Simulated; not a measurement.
# Mn4Cs2C6N6In4S8, a composed functional: a self-consistent calculation at fixed positions

Program: an electronic-structure code (development build), plane waves with its own PAW datasets. The cell is a stack of two films. It was generated, and needn't be a real material.

## Input

Lengths are in Å, energies in eV and positions fractional. Keys for the starting density, mixing and convergence are left out.

```yaml
crystal:
  lattice:
    - [7.743429, 0.08578, 0.140295]
    - [-3.797427, 6.726386, -0.165122]
    - [0.244324, -0.190986, 13.223239]
  atoms:
    - { symbol: Mn, position: [0.23155, 0.607697, 0.272531], spin: 0.18 }
    - { symbol: Mn, position: [0.565495, 0.273384, 0.043636], spin: 0.18 }
    - { symbol: Cs, position: [0.562527, 0.274742, 0.390779], spin: 0.6 }
    - { symbol: Cs, position: [0.896649, 0.939762, 0.15812], spin: 0.6 }
    - { symbol: C, position: [0.655203, 0.81947, 0.422097], spin: 0.6 }
    - { symbol: C, position: [0.440664, 0.034034, 0.126279], spin: 0.6 }
    - { symbol: C, position: [0.80416, 0.397948, 0.127296], spin: 0.6 }
    - { symbol: C, position: [0.019874, 0.184352, 0.420283], spin: 0.6 }
    - { symbol: C, position: [0.02079, 0.822289, 0.420864], spin: 0.6 }
    - { symbol: C, position: [0.441557, 0.39157, 0.124624], spin: 0.6 }
    - { symbol: "N", position: [0.507442, 0.745566, 0.370048], spin: 0.6 }
    - { symbol: "N", position: [0.368205, 0.883232, 0.178181], spin: 0.6 }
    - { symbol: "N", position: [0.955704, 0.470463, 0.178554], spin: 0.6 }
    - { symbol: "N", position: [0.0903, 0.330911, 0.369527], spin: 0.6 }
    - { symbol: "N", position: [0.097932, 0.748035, 0.368389], spin: 0.6 }
    - { symbol: "N", position: [0.371689, 0.471635, 0.17777], spin: 0.6 }
    - { symbol: Mn, position: [0.941721, 0.638482, 0.873033], spin: 0.18 }
    - { symbol: Mn, position: [0.942204, 0.637498, 0.519215], spin: 0.18 }
    - { symbol: In, position: [0.937852, 0.131504, 0.696292], spin: 0.6 }
    - { symbol: In, position: [0.276142, 0.302509, 0.930613], spin: 0.6 }
    - { symbol: In, position: [0.439954, 0.635033, 0.697257], spin: 0.6 }
    - { symbol: In, position: [0.441164, 0.131048, 0.694336], spin: 0.6 }
    - { symbol: S, position: [0.298231, 0.814615, 0.580309], spin: 0.6 }
    - { symbol: S, position: [0.271323, 0.300956, 0.588462], spin: 0.6 }
    - { symbol: S, position: [0.7618, 0.277809, 0.580439], spin: 0.6 }
    - { symbol: S, position: [0.122641, 0.458591, 0.809802], spin: 0.6 }
    - { symbol: S, position: [0.607056, 0.973465, 0.800194], spin: 0.6 }
    - { symbol: S, position: [0.585292, 0.45537, 0.809805], spin: 0.6 }
    - { symbol: S, position: [0.760869, 0.811386, 0.581625], spin: 0.6 }
    - { symbol: S, position: [0.119077, 0.992878, 0.809818], spin: 0.6 }
kpoints:
  mp_grid: { grid: [3, 3, 2], shift: [0.0, 0.5, 0.5] }
magnetization:
  spin_polarized: true
scf:
  occupations: { method: fermi_dirac }
  lower_state_search: "off"
hamiltonian:
  pseudopotentials: { kind: paw }
  xc:
    exchange: { pbe: { weight: 1.0, kappa: 0.626, mu: 0.1775 } }
    correlation: pbesol
basis:
  ecutwfc: 420
```

## Result

- Free energy: -60039.6136 eV per cell, -2001.3205 eV per atom (its zero depends on the PAW datasets)
- Valence electrons: 232
- Spin: collinear

Electrons near each atom are the smooth valence density's integral over a sphere (radii in Å: Mn 1.40, Cs 1.40, C 1.06, N 1.02, In 1.40, S 1.32). The spheres may overlap, only waves up to 11 Å⁻¹ are summed, and the values aren't ionic charges. The spin moments are the program's own, from other spheres that don't overlap.

| Atom | Electrons | Spin moment, μB |
|---|---|---|
| Mn 1 | 13.97 | 3.96 |
| Mn 2 | 14.81 | 2.31 |
| Cs 3 | 6.69 | 0.01 |
| Cs 4 | 6.65 | 0.00 |
| C 5 | 4.21 | -0.07 |
| C 6 | 4.31 | -0.01 |
| C 7 | 4.33 | -0.01 |
| C 8 | 4.25 | 0.00 |
| C 9 | 4.58 | 0.01 |
| C 10 | 4.55 | -0.02 |
| N 11 | 5.14 | -0.01 |
| N 12 | 5.10 | 0.04 |
| N 13 | 5.11 | 0.05 |
| N 14 | 5.19 | 0.01 |
| N 15 | 5.27 | 0.06 |
| N 16 | 5.25 | 0.02 |
| Mn 17 | 13.75 | 4.22 |
| Mn 18 | 14.37 | 3.17 |
| In 19 | 11.39 | 0.01 |
| In 20 | 11.40 | -0.03 |
| In 21 | 11.39 | 0.01 |
| In 22 | 11.42 | 0.01 |
| S 23 | 5.21 | 0.00 |
| S 24 | 5.20 | 0.00 |
| S 25 | 5.26 | -0.02 |
| S 26 | 5.29 | 0.01 |
| S 27 | 5.23 | 0.00 |
| S 28 | 5.29 | 0.02 |
| S 29 | 5.18 | -0.20 |
| S 30 | 5.30 | 0.00 |

Long-wave Fourier components of the smooth valence density, as its integral over the cell times exp(-iG·r), in electrons:

| h k l | d, Å | Re | Im |
|---|---|---|---|
| 0 0 1 | 13.213 | -13.1 | 17.4 |
| 1 0 0 | 6.784 | -0.78 | -15.4 |
| 0 1 0 | 6.766 | -24.7 | -5.06 |
| 1 -1 0 | 6.652 | -7.34 | -14.1 |
| 0 0 2 | 6.606 | -17.9 | -8.09 |
| 0 1 -1 | 6.095 | -17.8 | -38.8 |
| 1 0 1 | 6.080 | -24.8 | -3.54 |
| 1 -1 1 | 6.055 | 11.9 | 1.38 |
| 1 0 -1 | 5.992 | -7.96 | -4.27 |
| 0 1 1 | 5.952 | 3.37 | -14.5 |
| 1 -1 -1 | 5.834 | 1.97 | -32.7 |
| 1 -1 2 | 4.800 | 9.70 | -33.9 |
| 0 1 -2 | 4.797 | 12.8 | 4.05 |
| 1 0 2 | 4.776 | 16.4 | 46.1 |

This state isn't known to be the ground state.
